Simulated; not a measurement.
# F2O4S2Rb2Se, r2SCAN: a self-consistent calculation at fixed positions

Program: an electronic-structure code (development build), plane waves with its own PAW datasets. The cell is a crystal's, with a point defect. It was generated, and needn't be a real material.

## Input

Lengths are in Å, energies in eV and positions fractional. Keys for the starting density, mixing and convergence are left out.

```yaml
crystal:
  lattice:
    - [7.606222, 0.000373, 0.003712]
    - [0.000306, 6.268495, 0.011912]
    - [-1.491692, 0.009313, 4.937939]
  atoms:
    - { symbol: F, position: [0.882191, 0.252568, 0.768372] }
    - { symbol: F, position: [0.119644, 0.76727, 0.241322] }
    - { symbol: O, position: [0.6919, 0.039695, 0.328935] }
    - { symbol: O, position: [0.309585, 0.529378, 0.683042] }
    - { symbol: O, position: [0.301106, 0.932912, 0.683734] }
    - { symbol: O, position: [0.692197, 0.454641, 0.320854] }
    - { symbol: S, position: [0.827942, 0.237116, 0.43009] }
    - { symbol: S, position: [0.169547, 0.742901, 0.582369] }
    - { symbol: Rb, position: [0.286507, 0.253627, 0.161282] }
    - { symbol: Rb, position: [0.717559, 0.742382, 0.844782] }
    - { symbol: Se, position: [0.999705, 0.986963, 0.556961] }
kpoints:
  mp_grid: { grid: [3, 3, 4], shift: [0.0, 0.5, 0.5] }
magnetization:
  spin_polarized: false
scf:
  occupations: { method: gaussian, width: 0.0817 }
  lower_state_search: "off"
hamiltonian:
  pseudopotentials: { kind: paw }
  xc: r2scan
basis:
  ecutwfc: 500
```

## Result

- Free energy: -17731.2033 eV per cell, -1611.9276 eV per atom (its zero depends on the PAW datasets)
- Energy extrapolated to zero smearing: -17731.1814 eV per cell
- Valence electrons: 84
- k-points at the start of the run: 18
- Spin: not polarised

Electrons near each atom are the smooth valence density's integral over a sphere (radii in Å: F 0.96, O 0.95, S 1.32, Rb 1.40, Se 1.40). The spheres may overlap, only waves up to 11 Å⁻¹ are summed, and the values aren't ionic charges.

| Atom | Electrons |
|---|---|
| F 1 | 6.79 |
| F 2 | 6.77 |
| O 3 | 5.72 |
| O 4 | 5.62 |
| O 5 | 5.81 |
| O 6 | 5.61 |
| S 7 | 7.12 |
| S 8 | 7.37 |
| Rb 9 | 7.44 |
| Rb 10 | 7.45 |
| Se 11 | 15.93 |

Long-wave Fourier components of the smooth valence density, as its integral over the cell times exp(-iG·r), in electrons:

| h k l | d, Å | Re | Im |
|---|---|---|---|
| 1 0 0 | 7.282 | 18.1 | 0.00 |
| 0 1 0 | 6.269 | 14.2 | 1.56 |
| 0 0 1 | 4.939 | -21.4 | 5.15 |
| 1 0 -1 | 4.778 | -16.3 | -5.31 |
| 1 1 0 | 4.754 | 23.4 | 1.31 |
| 1 -1 0 | 4.748 | 5.64 | -1.17 |
| 0 1 1 | 3.886 | -17.8 | 2.04 |
| 0 1 -1 | 3.872 | -6.18 | -4.11 |
| 1 -1 -1 | 3.805 | 11.5 | -3.11 |
| 1 1 -1 | 3.795 | -33.8 | -6.54 |
| 2 0 0 | 3.641 | -14.4 | -0.03 |
| 1 0 1 | 3.630 | -8.60 | 4.47 |
| 2 0 -1 | 3.444 | 10.1 | -3.18 |
| 2 1 0 | 3.150 | 27.2 | -0.45 |

This state isn't known to be the ground state.
